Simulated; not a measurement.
# IPd3, ωPBEh: a self-consistent calculation at fixed positions

Program: an electronic-structure code (development build), plane waves with its own PAW datasets. The cell is a known structure type with other elements put in, at an estimated volume. It was generated, and needn't be a real material.

## Input

Lengths are in Å, energies in eV and positions fractional. Keys for the starting density, mixing and convergence are left out.

```yaml
crystal:
  lattice:
    - [4.32810694, 0.0, 0.0]
    - [0.0, 4.32810694, 0.0]
    - [0.0, 0.0, 4.32810694]
  atoms:
    - { symbol: I, position: [0.0, 0.0, 0.0] }
    - { symbol: Pd, position: [0.0, 0.5, 0.5], spin: 1.0 }
    - { symbol: Pd, position: [0.5, 0.0, 0.5], spin: -1.0 }
    - { symbol: Pd, position: [0.5, 0.5, 0.0], spin: 1.0 }
kpoints:
  mp_grid: { grid: [3, 3, 3], shift: [0, 0, 0] }
magnetization:
  spin_polarized: true
scf:
  occupations: { method: gaussian, width: 0.1202 }
hamiltonian:
  pseudopotentials: { kind: paw }
  xc: wpbeh
basis:
  ecutwfc: 420
```

## Result

The hybrid ran on the mesh above. Its free energy and density were then corrected to a 4×4×4 mesh, by adding the change that a PBE run showed between the two meshes.

- Free energy: -28431.6581 eV per cell, -7107.9145 eV per atom (its zero depends on the PAW datasets)
- Valence electrons: 71
- Spin: collinear
- Total spin moment of the cell: about -0.2 μB

Electrons near each atom are the smooth valence density's integral over a sphere (radii in Å: I 1.40, Pd 1.40). The spheres may overlap, only waves up to 11 Å⁻¹ are summed, and the values aren't ionic charges. The spin moments are the program's own, from other spheres that don't overlap.

| Atom | Electrons | Spin moment, μB |
|---|---|---|
| I 1 | 14.92 | 0.00 |
| Pd 2 | 17.10 | -0.11 |
| Pd 3 | 17.11 | -0.04 |
| Pd 4 | 17.11 | -0.06 |

Long-wave Fourier components of the smooth valence density, as its integral over the cell times exp(-iG·r), in electrons:

| h k l | d, Å | Re | Im |
|---|---|---|---|
| 0 0 1 | 4.328 | -1.76 | 0.00 |
| 0 1 0 | 4.328 | -1.75 | 0.00 |
| 1 0 0 | 4.328 | -1.77 | 0.00 |
| 0 1 1 | 3.060 | -1.70 | 0.00 |
| 0 1 -1 | 3.060 | -1.70 | 0.00 |
| 1 0 1 | 3.060 | -1.69 | 0.00 |
| 1 0 -1 | 3.060 | -1.69 | 0.00 |
| 1 1 0 | 3.060 | -1.69 | 0.00 |
| 1 -1 0 | 3.060 | -1.69 | 0.00 |
| 1 1 1 | 2.499 | 38.1 | 0.00 |
| 1 1 -1 | 2.499 | 38.1 | 0.00 |
| 1 -1 1 | 2.499 | 38.1 | 0.00 |
| 1 -1 -1 | 2.499 | 38.1 | 0.00 |
| 0 0 2 | 2.164 | 32.2 | 0.00 |

This state isn't known to be the ground state.
